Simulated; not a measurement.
# Ga2Ca4, a composed functional: a self-consistent calculation at fixed positions

Program: an electronic-structure code (development build), plane waves with its own PAW datasets. The cell is a known structure type with other elements put in, then strained and with its atoms displaced. It was generated, and needn't be a real material.

## Input

Lengths are in Å, energies in eV and positions fractional. Keys for the starting density, mixing and convergence are left out.

```yaml
crystal:
  lattice:
    - [-0.084434, 4.674576, 0.09464]
    - [4.607805, -0.084434, 0.024109]
    - [2.21956, 2.129704, -7.848545]
  atoms:
    - { symbol: Ga, position: [0.122261, 0.156212, 0.700776] }
    - { symbol: Ca, position: [0.72777, 0.672568, 0.652121] }
    - { symbol: Ca, position: [0.367184, 0.345984, 0.347121] }
    - { symbol: Ca, position: [0.517339, 0.010423, 0.998526] }
    - { symbol: Ca, position: [0.000811, 0.555984, 0.991657] }
    - { symbol: Ga, position: [0.831163, 0.855583, 0.291037] }
kpoints:
  mp_grid: { grid: [2, 3, 1], shift: [0, 0, 0] }
magnetization:
  spin_polarized: false
scf:
  occupations: { method: fermi_dirac, width: 0.0797 }
hamiltonian:
  pseudopotentials: { kind: paw }
  xc:
    exchange: pbe
    correlation: pbe
    exx: [{ coeff: 0.16, omega: 0.946 }, { coeff: 0.129 }]
basis:
  ecutwfc: 420
```

## Result

The hybrid ran on the mesh above. Its free energy and density were then corrected to a 4×4×3 mesh, by adding the change that a PBE run showed between the two meshes.

- Free energy: -14836.4372 eV per cell, -2472.7395 eV per atom (its zero depends on the PAW datasets)
- Valence electrons: 66
- k-points at the start of the run: 4
- Spin: not polarised

Electrons near each atom are the smooth valence density's integral over a sphere (radii in Å: Ga 1.40, Ca 1.40). The spheres may overlap, only waves up to 11 Å⁻¹ are summed, and the values aren't ionic charges.

| Atom | Electrons |
|---|---|
| Ga 1 | 11.90 |
| Ca 2 | 8.42 |
| Ca 3 | 8.40 |
| Ca 4 | 8.49 |
| Ca 5 | 8.50 |
| Ga 6 | 11.87 |

Long-wave Fourier components of the smooth valence density, as its integral over the cell times exp(-iG·r), in electrons:

| h k l | d, Å | Re | Im |
|---|---|---|---|
| 0 0 1 | 7.903 | 0.74 | 0.36 |
| 1 0 0 | 4.529 | 7.27 | 4.60 |
| 0 1 0 | 4.435 | 5.63 | 2.02 |
| 1 0 1 | 4.428 | 5.75 | 5.44 |
| 0 1 1 | 4.408 | 7.82 | 1.94 |
| 0 0 2 | 3.951 | -8.45 | -0.10 |
| 1 0 -1 | 3.568 | -6.42 | -5.51 |
| 0 1 -1 | 3.488 | -5.59 | 2.37 |
| 0 1 2 | 3.447 | -5.86 | 0.30 |
| 1 0 2 | 3.425 | -6.21 | -5.94 |
| 1 -1 0 | 3.341 | 18.9 | -1.08 |
| 1 1 1 | 3.220 | 18.3 | 1.23 |
| 1 -1 -1 | 3.101 | -22.9 | -0.24 |
| 1 -1 1 | 3.054 | -21.6 | -1.89 |

This state isn't known to be the ground state.
